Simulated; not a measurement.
# Cu2O4H4, r2SCAN: a self-consistent calculation at fixed positions

Program: an electronic-structure code (development build), plane waves with its own PAW datasets. The cell is a known structure type with other elements put in, at an estimated volume. It was generated, and needn't be a real material.

## Input

Lengths are in Å, energies in eV and positions fractional. Keys for the starting density, mixing and convergence are left out.

```yaml
crystal:
  lattice:
    - [3.13894334, 0.0, 0.0]
    - [1.56947117, -6.40569324, 0.0]
    - [0.0, 0.0, -3.96304365]
  atoms:
    - { symbol: Cu, position: [0.6863, 0.6274, 0.75] }
    - { symbol: Cu, position: [0.3137, 0.3726, 0.25] }
    - { symbol: O, position: [0.2842, 0.4316, 0.75] }
    - { symbol: O, position: [0.7158, 0.5684, 0.25] }
    - { symbol: O, position: [0.0724, 0.8552, 0.75] }
    - { symbol: O, position: [0.9276, 0.1448, 0.25] }
    - { symbol: H, position: [0.006582, 0.986836, 0.618251] }
    - { symbol: H, position: [0.993418, 0.013164, 0.118251] }
    - { symbol: H, position: [0.993418, 0.013164, 0.381749] }
    - { symbol: H, position: [0.006582, 0.986836, 0.881749] }
kpoints:
  mp_grid: { grid: [6, 3, 5], shift: [0.5, 0.0, 0.5] }
magnetization:
  spin_polarized: false
scf:
  occupations: { method: fermi_dirac, width: 0.088 }
  lower_state_search: "off"
hamiltonian:
  pseudopotentials: { kind: paw }
  xc: r2scan
basis:
  ecutwfc: 500
```

## Result

- Free energy: -15590.9446 eV per cell, -1559.0945 eV per atom (its zero depends on the PAW datasets)
- Energy extrapolated to zero smearing: -15590.8945 eV per cell
- Valence electrons: 66
- k-points at the start of the run: 27
- Spin: not polarised

Electrons near each atom are the smooth valence density's integral over a sphere (radii in Å: Cu 1.40, O 0.95, H 0.66). The spheres may overlap, only waves up to 11 Å⁻¹ are summed, and the values aren't ionic charges.

| Atom | Electrons |
|---|---|
| Cu 1 | 18.94 |
| Cu 2 | 18.94 |
| O 3 | 5.65 |
| O 4 | 5.65 |
| O 5 | 6.00 |
| O 6 | 6.00 |
| H 7 | 1.13 |
| H 8 | 1.13 |
| H 9 | 1.13 |
| H 10 | 1.13 |

Long-wave Fourier components of the smooth valence density, as its integral over the cell times exp(-iG·r), in electrons:

| h k l | d, Å | Re | Im |
|---|---|---|---|
| 0 1 0 | 6.406 | -25.0 | 0.00 |
| 0 1 1 | 3.370 | -25.3 | 0.00 |
| 0 1 -1 | 3.370 | 25.3 | 0.00 |
| 0 2 0 | 3.203 | 5.07 | 0.00 |
| 1 0 0 | 3.049 | -3.22 | 0.00 |
| 1 1 0 | 3.049 | -3.22 | 0.00 |
| 1 2 0 | 2.529 | 33.1 | 0.00 |
| 1 -1 0 | 2.529 | 33.1 | 0.00 |
| 0 2 1 | 2.491 | 12.7 | 0.00 |
| 0 2 -1 | 2.491 | -12.7 | 0.00 |
| 1 0 1 | 2.416 | -13.3 | 0.00 |
| 1 0 -1 | 2.416 | 13.3 | 0.00 |
| 1 1 1 | 2.416 | 13.3 | 0.00 |
| 1 1 -1 | 2.416 | -13.3 | 0.00 |

This state isn't known to be the ground state.
